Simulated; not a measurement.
# Nb4Sr2O9, r2SCAN: a self-consistent calculation at fixed positions

Program: an electronic-structure code (development build), plane waves with its own PAW datasets. The cell is a crystal's, with a point defect. It was generated, and needn't be a real material.

## Input

Lengths are in Å, energies in eV and positions fractional. Keys for the starting density, mixing and convergence are left out.

```yaml
crystal:
  lattice:
    - [4.126374, 0.100902, -0.063397]
    - [0.100902, 4.071027, 0.082415]
    - [-0.18435, 0.239652, 12.693142]
  atoms:
    - { symbol: Nb, position: [0.000353, 0.503532, 0.500253] }
    - { symbol: Nb, position: [0.49484, 0.98423, 0.500958] }
    - { symbol: Nb, position: [0.505755, 0.505374, 0.32866] }
    - { symbol: Nb, position: [0.493779, 0.511558, 0.000115] }
    - { symbol: Sr, position: [0.000788, 0.998254, 0.169552] }
    - { symbol: Sr, position: [0.018316, 0.014323, 0.830234] }
    - { symbol: O, position: [0.508704, 0.988035, 0.000446] }
    - { symbol: O, position: [0.998516, 0.49658, 0.994578] }
    - { symbol: O, position: [0.498713, 0.504856, 0.163639] }
    - { symbol: O, position: [0.503595, 0.509516, 0.831835] }
    - { symbol: O, position: [0.504573, 0.000452, 0.328061] }
    - { symbol: O, position: [0.002391, 0.507155, 0.324331] }
    - { symbol: O, position: [0.500706, 0.994064, 0.673005] }
    - { symbol: O, position: [0.014195, 0.502861, 0.669357] }
    - { symbol: O, position: [0.004599, 0.993844, 0.503089] }
kpoints:
  mp_grid: { grid: [5, 5, 2], shift: [0.0, 0.0, 0.0] }
magnetization:
  spin_polarized: false
scf:
  occupations: { method: fermi_dirac }
  lower_state_search: "off"
hamiltonian:
  pseudopotentials: { kind: paw }
  xc: r2scan
basis:
  ecutwfc: 500
```

## Result

- Free energy: -30494.3373 eV per cell, -2032.9558 eV per atom (its zero depends on the PAW datasets)
- Energy extrapolated to zero smearing: -30494.2542 eV per cell
- Valence electrons: 126
- k-points at the start of the run: 26
- Spin: not polarised

Electrons near each atom are the smooth valence density's integral over a sphere (radii in Å: Nb 1.40, Sr 1.40, O 0.95). The spheres may overlap, only waves up to 11 Å⁻¹ are summed, and the values aren't ionic charges.

| Atom | Electrons |
|---|---|
| Nb 1 | 11.60 |
| Nb 2 | 11.54 |
| Nb 3 | 11.75 |
| Nb 4 | 11.59 |
| Sr 5 | 7.96 |
| Sr 6 | 7.92 |
| O 7 | 5.76 |
| O 8 | 5.73 |
| O 9 | 5.74 |
| O 10 | 5.52 |
| O 11 | 5.81 |
| O 12 | 5.78 |
| O 13 | 5.41 |
| O 14 | 5.42 |
| O 15 | 5.90 |

Long-wave Fourier components of the smooth valence density, as its integral over the cell times exp(-iG·r), in electrons:

| h k l | d, Å | Re | Im |
|---|---|---|---|
| 0 0 1 | 12.681 | -8.48 | -10.3 |
| 0 0 2 | 6.340 | 16.6 | 8.65 |
| 0 0 3 | 4.227 | 2.65 | 1.53 |
| 1 0 0 | 4.121 | -10.7 | -1.18 |
| 0 1 0 | 4.065 | -10.6 | 2.97 |
| 1 0 -1 | 3.956 | -9.81 | -7.41 |
| 0 1 1 | 3.917 | -7.97 | 6.77 |
| 1 0 1 | 3.884 | -7.45 | 7.62 |
| 0 1 -1 | 3.826 | -9.12 | -8.04 |
| 1 0 -2 | 3.506 | 0.66 | 6.38 |
| 0 1 2 | 3.486 | 0.54 | -5.20 |
| 1 0 2 | 3.407 | 0.19 | -6.36 |
| 0 1 -2 | 3.361 | 0.27 | 8.08 |
| 0 0 4 | 3.170 | 16.4 | -6.59 |

This state isn't known to be the ground state.
